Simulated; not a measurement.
# Be6N6, r2SCAN: a self-consistent calculation at fixed positions

Program: an electronic-structure code (development build), plane waves with its own PAW datasets. The cell is a slab in vacuum. It was generated, and needn't be a real material.

## Input

Lengths are in Å, energies in eV and positions fractional. Keys for the starting density, mixing and convergence are left out.

```yaml
crystal:
  lattice:
    - [2.746732, 0.0, 0.0]
    - [0.058268, 4.433566, 0.0]
    - [0.0, 0.0, 23.39056238]
  atoms:
    - { symbol: Be, position: [0.233677, 0.994974, 0.43253727] }
    - { symbol: Be, position: [0.784231, 0.009608, 0.53542552] }
    - { symbol: Be, position: [0.24312, 0.001334, 0.63660557] }
    - { symbol: Be, position: [0.276266, 0.496303, 0.36339443] }
    - { symbol: Be, position: [0.73811, 0.50128, 0.46516986] }
    - { symbol: Be, position: [0.256335, 0.501863, 0.57012507] }
    - { symbol: "N", position: [0.258319, 0.372226, 0.43645846] }
    - { symbol: "N", position: [0.764626, 0.384064, 0.54054939] }
    - { symbol: "N", position: [0.262288, 0.359166, 0.63261277] }
    - { symbol: "N", position: [0.24721, 0.887448, 0.37268101] }
    - { symbol: "N", position: [0.758575, 0.869934, 0.469678] }
    - { symbol: "N", position: [0.268048, 0.886646, 0.56820765] }
kpoints:
  mp_grid: { grid: [7, 4, 1], shift: [0.0, 0.0, 0.0] }
magnetization:
  spin_polarized: false
scf:
  occupations: { method: gaussian, width: 0.1176 }
  lower_state_search: "off"
hamiltonian:
  pseudopotentials: { kind: paw }
  xc: r2scan
efield:
  axis: 3
  dipole_correction: true
  amplitude: 0.078
basis:
  ecutwfc: 500
```

## Result

- Free energy: -2863.2761 eV per cell, -238.6063 eV per atom (its zero depends on the PAW datasets)
- Energy extrapolated to zero smearing: -2863.2493 eV per cell
- Valence electrons: 42
- k-points at the start of the run: 15
- Spin: not polarised

Electrons near each atom are the smooth valence density's integral over a sphere (radii in Å: Be 1.31, N 1.02). The spheres may overlap, only waves up to 11 Å⁻¹ are summed, and the values aren't ionic charges.

| Atom | Electrons |
|---|---|
| Be 1 | 4.44 |
| Be 2 | 4.18 |
| Be 3 | 2.72 |
| Be 4 | 2.04 |
| Be 5 | 4.04 |
| Be 6 | 4.46 |
| N 7 | 5.02 |
| N 8 | 4.96 |
| N 9 | 4.66 |
| N 10 | 4.66 |
| N 11 | 4.97 |
| N 12 | 5.00 |

Long-wave Fourier components of the smooth valence density, as its integral over the cell times exp(-iG·r), in electrons:

| h k l | d, Å | Re | Im |
|---|---|---|---|
| 0 0 1 | 23.391 | -35.6 | 0.59 |
| 0 0 2 | 11.695 | 20.1 | -0.78 |
| 0 0 3 | 7.797 | -4.11 | 0.53 |
| 0 0 4 | 5.848 | -5.31 | -0.09 |
| 0 0 5 | 4.678 | 6.74 | -0.17 |
| 0 1 0 | 4.434 | 0.58 | -0.59 |
| 0 1 1 | 4.356 | 3.10 | -2.08 |
| 0 1 -1 | 4.356 | -4.01 | 2.70 |
| 0 1 2 | 4.146 | -4.21 | 3.25 |
| 0 1 -2 | 4.146 | 4.48 | -2.63 |
| 0 0 6 | 3.898 | -3.81 | 0.16 |
| 0 1 3 | 3.854 | 2.03 | -1.96 |
| 0 1 -3 | 3.854 | -1.56 | 0.40 |
| 0 1 4 | 3.533 | 1.59 | -0.79 |

This state isn't known to be the ground state.
